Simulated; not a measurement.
# B4Bi8, r2SCAN with spin-orbit coupling: a self-consistent calculation at fixed positions

Program: an electronic-structure code (development build), plane waves with its own PAW datasets. The cell is a known structure type with other elements put in, at an estimated volume. It was generated, and needn't be a real material.

## Input

Lengths are in Å, energies in eV and positions fractional. Keys for the starting density, mixing and convergence are left out.

```yaml
crystal:
  lattice:
    - [6.395765, 0.0, 0.0]
    - [0.0, 6.395765, 0.0]
    - [0.0, 0.0, 6.395765]
  atoms:
    - { symbol: B, position: [0.0, 0.0, 0.0] }
    - { symbol: B, position: [0.5, 0.0, 0.5] }
    - { symbol: B, position: [0.5, 0.5, 0.0] }
    - { symbol: B, position: [0.0, 0.5, 0.5] }
    - { symbol: Bi, position: [0.38, 0.38, 0.38] }
    - { symbol: Bi, position: [0.12, 0.62, 0.88] }
    - { symbol: Bi, position: [0.88, 0.12, 0.62] }
    - { symbol: Bi, position: [0.62, 0.88, 0.12] }
    - { symbol: Bi, position: [0.62, 0.62, 0.62] }
    - { symbol: Bi, position: [0.88, 0.38, 0.12] }
    - { symbol: Bi, position: [0.12, 0.88, 0.38] }
    - { symbol: Bi, position: [0.38, 0.12, 0.88] }
kpoints:
  mp_grid: { grid: [3, 3, 3], shift: [0.5, 0.5, 0.5] }
magnetization:
  noncollinear: true
  spin_orbit: true
scf:
  occupations: { method: cold, width: 0.0153 }
hamiltonian:
  pseudopotentials: { kind: paw_fr }
  xc: r2scan
basis:
  ecutwfc: 500
```

## Result

- Free energy: -99631.3426 eV per cell, -8302.6119 eV per atom (its zero depends on the PAW datasets)
- Energy extrapolated to zero smearing: -99631.3429 eV per cell
- Valence electrons: 132
- k-points at the start of the run: 4
- Spin: spinor wavefunctions, with every site's spin moment under 0.01 μB

Electrons near each atom are the smooth valence density's integral over a sphere (radii in Å: B 1.15, Bi 1.40). The spheres may overlap, only waves up to 11 Å⁻¹ are summed, and the values aren't ionic charges.

| Atom | Electrons |
|---|---|
| B 1 | 2.37 |
| B 2 | 2.37 |
| B 3 | 2.37 |
| B 4 | 2.37 |
| Bi 5 | 13.01 |
| Bi 6 | 13.01 |
| Bi 7 | 13.01 |
| Bi 8 | 13.01 |
| Bi 9 | 13.01 |
| Bi 10 | 13.01 |
| Bi 11 | 13.01 |
| Bi 12 | 13.01 |

Long-wave Fourier components of the smooth valence density, as its integral over the cell times exp(-iG·r), in electrons:

| h k l | d, Å | Re | Im |
|---|---|---|---|
| 1 1 1 | 3.693 | -22.6 | 0.00 |
| 1 1 -1 | 3.693 | -22.6 | 0.00 |
| 1 -1 1 | 3.693 | -22.6 | 0.00 |
| 1 -1 -1 | 3.693 | -22.6 | 0.00 |
| 0 0 2 | 3.198 | 10.2 | 0.00 |
| 0 2 0 | 3.198 | 10.2 | 0.00 |
| 2 0 0 | 3.198 | 10.2 | 0.00 |
| 0 2 1 | 2.860 | 41.1 | 0.00 |
| 0 2 -1 | 2.860 | -41.1 | 0.00 |
| 1 0 2 | 2.860 | 41.1 | 0.00 |
| 1 0 -2 | 2.860 | -41.1 | 0.00 |
| 2 1 0 | 2.860 | 41.1 | 0.00 |
| 2 -1 0 | 2.860 | -41.1 | 0.00 |
| 1 2 1 | 2.611 | -26.7 | 0.00 |

This state isn't known to be the ground state.
